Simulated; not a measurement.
# Co2MoB4, PBE with spin-orbit coupling: a self-consistent calculation at fixed positions

Program: an electronic-structure code (development build), plane waves with its own PAW datasets. The cell matches entry 1511696 of the Crystallography Open Database, at 1.027 times its volume per atom.

## Input

Lengths are in Å, energies in eV and positions fractional. Keys for the starting density, mixing and convergence are left out.

```yaml
crystal:
  lattice:
    - [0.0, 0.0, 3.044773]
    - [3.106315, 0.0, 0.0]
    - [1.553157, 6.340756, -1.522387]
  atoms:
    - { symbol: Co, position: [0.18, 0.82, 0.36] }
    - { symbol: Co, position: [0.82, 0.18, 0.64] }
    - { symbol: Mo, position: [0.5, 0.0, 0.0] }
    - { symbol: B, position: [0.375, 0.625, 0.75] }
    - { symbol: B, position: [0.625, 0.375, 0.25] }
    - { symbol: B, position: [0.944, 0.556, 0.888] }
    - { symbol: B, position: [0.056, 0.444, 0.112] }
kpoints:
  mp_grid: { grid: [6, 6, 3], shift: [0.5, 0.5, 0.5] }
magnetization:
  noncollinear: true
  spin_orbit: true
scf:
  occupations: { method: fermi_dirac }
hamiltonian:
  pseudopotentials: { kind: paw_fr }
  xc: pbe
basis:
  ecutwfc: 420
```

## Result

- Free energy: -15833.5823 eV per cell, -2261.9403 eV per atom (its zero depends on the PAW datasets)
- Energy extrapolated to zero smearing: -15833.5134 eV per cell
- Valence electrons: 60
- k-points at the start of the run: 54
- Spin: spinor wavefunctions, with every site's spin moment under 0.01 μB

Electrons near each atom are the smooth valence density's integral over a sphere (radii in Å: Co 1.39, Mo 1.40, B 1.15). The spheres may overlap, only waves up to 11 Å⁻¹ are summed, and the values aren't ionic charges.

| Atom | Electrons |
|---|---|
| Co 1 | 16.87 |
| Co 2 | 16.87 |
| Mo 3 | 13.52 |
| B 4 | 3.29 |
| B 5 | 3.29 |
| B 6 | 4.03 |
| B 7 | 4.03 |

Long-wave Fourier components of the smooth valence density, as its integral over the cell times exp(-iG·r), in electrons:

| h k l | d, Å | Re | Im |
|---|---|---|---|
| 0 0 1 | 6.341 | -4.21 | 0.00 |
| 0 0 2 | 3.170 | 0.80 | 0.00 |
| 0 1 0 | 3.017 | 13.8 | 0.00 |
| 0 1 1 | 3.017 | 13.8 | 0.00 |
| 1 0 0 | 2.961 | 3.80 | 0.00 |
| 1 0 -1 | 2.961 | 3.80 | 0.00 |
| 0 1 2 | 2.503 | -15.5 | 0.00 |
| 0 1 -1 | 2.503 | -15.5 | 0.00 |
| 1 0 1 | 2.471 | -25.5 | 0.00 |
| 1 0 -2 | 2.471 | -25.5 | 0.00 |
| 1 1 0 | 2.174 | 15.2 | 0.00 |
| 1 -1 -1 | 2.174 | 15.2 | 0.00 |
| 0 0 3 | 2.114 | 21.6 | 0.00 |
| 1 1 1 | 2.057 | -18.0 | 0.00 |

This state isn't known to be the ground state.
